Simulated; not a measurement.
# Ag4Sb4S8, a composed functional: a self-consistent calculation at fixed positions

Program: an electronic-structure code (development build), plane waves with its own PAW datasets. The cell is disordered. It was generated, and needn't be a real material.

## Input

Lengths are in Å, energies in eV and positions fractional. Keys for the starting density, mixing and convergence are left out.

```yaml
crystal:
  lattice:
    - [9.030878, -0.502854, 0.464088]
    - [-0.666093, 6.525226, -1.753145]
    - [1.866834, -1.09303, 7.378872]
  atoms:
    - { symbol: Ag, position: [0.397275, 0.462305, 0.117803] }
    - { symbol: Ag, position: [0.083733, 0.543421, 0.040871] }
    - { symbol: Ag, position: [0.924246, 0.849917, 0.870661] }
    - { symbol: Ag, position: [0.612871, 0.073234, 0.241815] }
    - { symbol: Sb, position: [0.681241, 0.441811, 0.752874] }
    - { symbol: Sb, position: [0.288584, 0.91546, 0.457502] }
    - { symbol: Sb, position: [0.031138, 0.458133, 0.428623] }
    - { symbol: Sb, position: [0.207727, 0.029086, 0.128035] }
    - { symbol: S, position: [0.048936, 0.219439, 0.66029] }
    - { symbol: S, position: [0.84441, 0.068597, 0.442536] }
    - { symbol: S, position: [0.482247, 0.791106, 0.842912] }
    - { symbol: S, position: [0.801754, 0.269731, 0.968491] }
    - { symbol: S, position: [0.231504, 0.658866, 0.696839] }
    - { symbol: S, position: [0.770432, 0.731148, 0.546846] }
    - { symbol: S, position: [0.507952, 0.520534, 0.4619] }
    - { symbol: S, position: [0.760369, 0.687752, 0.187853] }
kpoints:
  mp_grid: { grid: [2, 3, 3], shift: [0.0, 0.0, 0.5] }
magnetization:
  spin_polarized: false
scf:
  occupations: { method: fermi_dirac }
  lower_state_search: "off"
hamiltonian:
  pseudopotentials: { kind: paw }
  xc: { exchange: r2scan, correlation: pbesol }
basis:
  ecutwfc: 500
```

## Result

- Free energy: -63741.0420 eV per cell, -3983.8151 eV per atom (its zero depends on the PAW datasets)
- Energy extrapolated to zero smearing: -63740.8891 eV per cell
- Valence electrons: 184
- k-points at the start of the run: 10
- Spin: not polarised

Electrons near each atom are the smooth valence density's integral over a sphere (radii in Å: Ag 1.40, Sb 1.40, S 1.32). The spheres may overlap, only waves up to 11 Å⁻¹ are summed, and the values aren't ionic charges.

| Atom | Electrons |
|---|---|
| Ag 1 | 17.81 |
| Ag 2 | 17.81 |
| Ag 3 | 17.80 |
| Ag 4 | 17.78 |
| Sb 5 | 12.74 |
| Sb 6 | 12.79 |
| Sb 7 | 12.81 |
| Sb 8 | 12.83 |
| S 9 | 5.07 |
| S 10 | 5.09 |
| S 11 | 5.04 |
| S 12 | 5.07 |
| S 13 | 5.06 |
| S 14 | 5.05 |
| S 15 | 4.99 |
| S 16 | 5.03 |

Long-wave Fourier components of the smooth valence density, as the integral over the cell of the density times exp(-iG·r), in electrons:

| h k l | d, Å | Re | Im |
|---|---|---|---|
| 1 0 0 | 8.632 | 12.3 | -3.73 |
| 0 0 1 | 6.782 | 18.0 | -18.2 |
| 0 1 0 | 6.191 | -12.2 | 10.3 |
| 1 0 1 | 6.160 | -12.8 | 13.5 |
| 0 1 -1 | 5.806 | 5.88 | 13.7 |
| 1 -1 1 | 5.550 | 24.0 | 12.0 |
| 1 -1 0 | 5.150 | -9.63 | -6.15 |
| 1 1 0 | 4.919 | 1.82 | 14.8 |
| 1 0 -1 | 4.769 | 23.0 | -20.7 |
| 2 0 0 | 4.316 | 1.49 | -9.49 |
| 1 1 -1 | 4.315 | -10.7 | 11.4 |
| 2 0 1 | 4.159 | -2.31 | 2.10 |
| 2 -1 1 | 4.013 | -17.0 | 4.05 |
| 0 1 1 | 3.892 | -23.9 | -5.39 |

This state isn't known to be the ground state.
